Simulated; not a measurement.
# H7Ca4, r2SCAN: a self-consistent calculation at fixed positions

Program: an electronic-structure code (development build), plane waves with its own PAW datasets. The cell is a crystal's, with a point defect. It was generated, and needn't be a real material.

## Input

Lengths are in Å, energies in eV and positions fractional. Keys for the starting density, mixing and convergence are left out.

```yaml
crystal:
  lattice:
    - [5.791498, -0.0786, -0.161216]
    - [-0.047505, 3.550246, 0.065225]
    - [-0.184371, 0.123418, 6.745145]
  atoms:
    - { symbol: H, position: [0.144644, 0.760844, 0.903847] }
    - { symbol: H, position: [0.858828, 0.231429, 0.121382] }
    - { symbol: H, position: [0.647593, 0.695482, 0.580788] }
    - { symbol: Ca, position: [0.2348, 0.268427, 0.099134] }
    - { symbol: Ca, position: [0.234891, 0.78532, 0.614944] }
    - { symbol: Ca, position: [0.744966, 0.220352, 0.399419] }
    - { symbol: Ca, position: [0.783044, 0.715019, 0.89079] }
    - { symbol: H, position: [0.966338, 0.271245, 0.676818] }
    - { symbol: H, position: [0.508081, 0.784755, 0.175682] }
    - { symbol: H, position: [0.471195, 0.216621, 0.815076] }
    - { symbol: H, position: [0.020452, 0.792942, 0.311982] }
kpoints:
  mp_grid: { grid: [3, 5, 3], shift: [0.5, 0.5, 0.0] }
magnetization:
  spin_polarized: false
scf:
  occupations: { method: fermi_dirac, width: 0.0968 }
  lower_state_search: "off"
hamiltonian:
  pseudopotentials: { kind: paw }
  xc: r2scan
total_charge: 2
basis:
  ecutwfc: 500
```

## Result

- Free energy: -7415.4834 eV per cell, -674.1349 eV per atom (its zero depends on the PAW datasets)
- Energy extrapolated to zero smearing: -7415.4423 eV per cell
- Valence electrons: 45
- k-points at the start of the run: 23
- Spin: not polarised

Electrons near each atom are the smooth valence density's integral over a sphere (radii in Å: H 0.66, Ca 1.40). The spheres may overlap, only waves up to 11 Å⁻¹ are summed, and the values aren't ionic charges.

| Atom | Electrons |
|---|---|
| H 1 | 0.70 |
| H 2 | 0.65 |
| H 3 | 0.64 |
| Ca 4 | 8.34 |
| Ca 5 | 8.34 |
| Ca 6 | 8.39 |
| Ca 7 | 8.36 |
| H 8 | 0.63 |
| H 9 | 0.60 |
| H 10 | 0.58 |
| H 11 | 0.60 |

Long-wave Fourier components of the smooth valence density, as its integral over the cell times exp(-iG·r), in electrons:

| h k l | d, Å | Re | Im |
|---|---|---|---|
| 0 0 1 | 6.734 | 1.05 | 1.44 |
| 1 0 0 | 5.784 | 3.66 | 0.73 |
| 1 0 -1 | 4.511 | 0.36 | -2.52 |
| 1 0 1 | 4.274 | 2.07 | -1.04 |
| 0 1 0 | 3.548 | 0.81 | 0.82 |
| 0 0 2 | 3.367 | 4.37 | -1.04 |
| 0 1 1 | 3.186 | -15.7 | -1.16 |
| 0 1 -1 | 3.094 | 9.60 | 0.19 |
| 1 -1 0 | 3.059 | -1.15 | -1.77 |
| 1 1 0 | 2.990 | 0.71 | -0.29 |
| 1 0 -2 | 2.981 | 19.8 | 0.20 |
| 2 0 0 | 2.892 | -18.8 | -0.75 |
| 1 -1 -1 | 2.849 | 10.5 | -0.50 |
| 1 0 2 | 2.843 | -18.3 | 0.83 |

This state isn't known to be the ground state.
